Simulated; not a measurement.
# Si2B4Sc4, PBE: a self-consistent calculation at fixed positions

Program: an electronic-structure code (development build), plane waves with its own PAW datasets. The cell is a known structure type with other elements put in, at an estimated volume. It was generated, and needn't be a real material.

## Input

Lengths are in Å, energies in eV and positions fractional. Keys for the starting density, mixing and convergence are left out.

```yaml
crystal:
  lattice:
    - [4.844438, 0.0, 0.0]
    - [0.0, 4.844438, 0.0]
    - [0.0, 0.0, 8.316739]
  atoms:
    - { symbol: Si, position: [0.0, 0.5, 0.2184] }
    - { symbol: Si, position: [0.5, 0.0, 0.7816] }
    - { symbol: B, position: [0.2424, 0.5, 0.0501] }
    - { symbol: B, position: [0.5, 0.7576, 0.9499] }
    - { symbol: B, position: [0.7576, 0.5, 0.0501] }
    - { symbol: B, position: [0.5, 0.2424, 0.9499] }
    - { symbol: Sc, position: [0.0, 0.0, 0.5] }
    - { symbol: Sc, position: [0.5, 0.5, 0.5] }
    - { symbol: Sc, position: [0.5, 0.0, 0.2113] }
    - { symbol: Sc, position: [0.0, 0.5, 0.7887] }
kpoints:
  mp_grid: { grid: [4, 4, 2], shift: [0.5, 0.5, 0.5] }
magnetization:
  spin_polarized: false
scf:
  occupations: { method: fermi_dirac }
  lower_state_search: "off"
hamiltonian:
  pseudopotentials: { kind: paw }
  xc: pbe
basis:
  ecutwfc: 420
```

## Result

- Free energy: -10434.7197 eV per cell, -1043.4720 eV per atom (its zero depends on the PAW datasets)
- Energy extrapolated to zero smearing: -10434.5806 eV per cell
- Valence electrons: 64
- k-points at the start of the run: 3
- Spin: not polarised

Electrons near each atom are the smooth valence density's integral over a sphere (radii in Å: Si 1.40, B 1.15, Sc 1.40). The spheres may overlap, only waves up to 11 Å⁻¹ are summed, and the values aren't ionic charges.

| Atom | Electrons |
|---|---|
| Si 1 | 3.77 |
| Si 2 | 3.77 |
| B 3 | 2.90 |
| B 4 | 2.90 |
| B 5 | 2.90 |
| B 6 | 2.90 |
| Sc 7 | 9.31 |
| Sc 8 | 9.30 |
| Sc 9 | 9.37 |
| Sc 10 | 9.37 |

Long-wave Fourier components of the smooth valence density, as its integral over the cell times exp(-iG·r), in electrons:

| h k l | d, Å | Re | Im |
|---|---|---|---|
| 0 0 1 | 8.317 | -3.52 | 0.00 |
| 0 1 0 | 4.844 | -4.19 | 0.00 |
| 1 0 0 | 4.844 | -4.19 | 0.00 |
| 0 1 1 | 4.186 | -3.71 | -9.88 |
| 0 1 -1 | 4.186 | -3.71 | 9.88 |
| 1 0 1 | 4.186 | -3.71 | 9.88 |
| 1 0 -1 | 4.186 | -3.71 | -9.88 |
| 0 0 2 | 4.158 | 4.75 | 0.00 |
| 1 1 0 | 3.425 | -3.62 | 0.00 |
| 1 -1 0 | 3.425 | -3.62 | 0.00 |
| 1 1 1 | 3.167 | -17.0 | 0.00 |
| 1 1 -1 | 3.167 | -17.0 | 0.00 |
| 1 -1 1 | 3.167 | -17.0 | 0.00 |
| 1 -1 -1 | 3.167 | -17.0 | 0.00 |

This state isn't known to be the ground state.
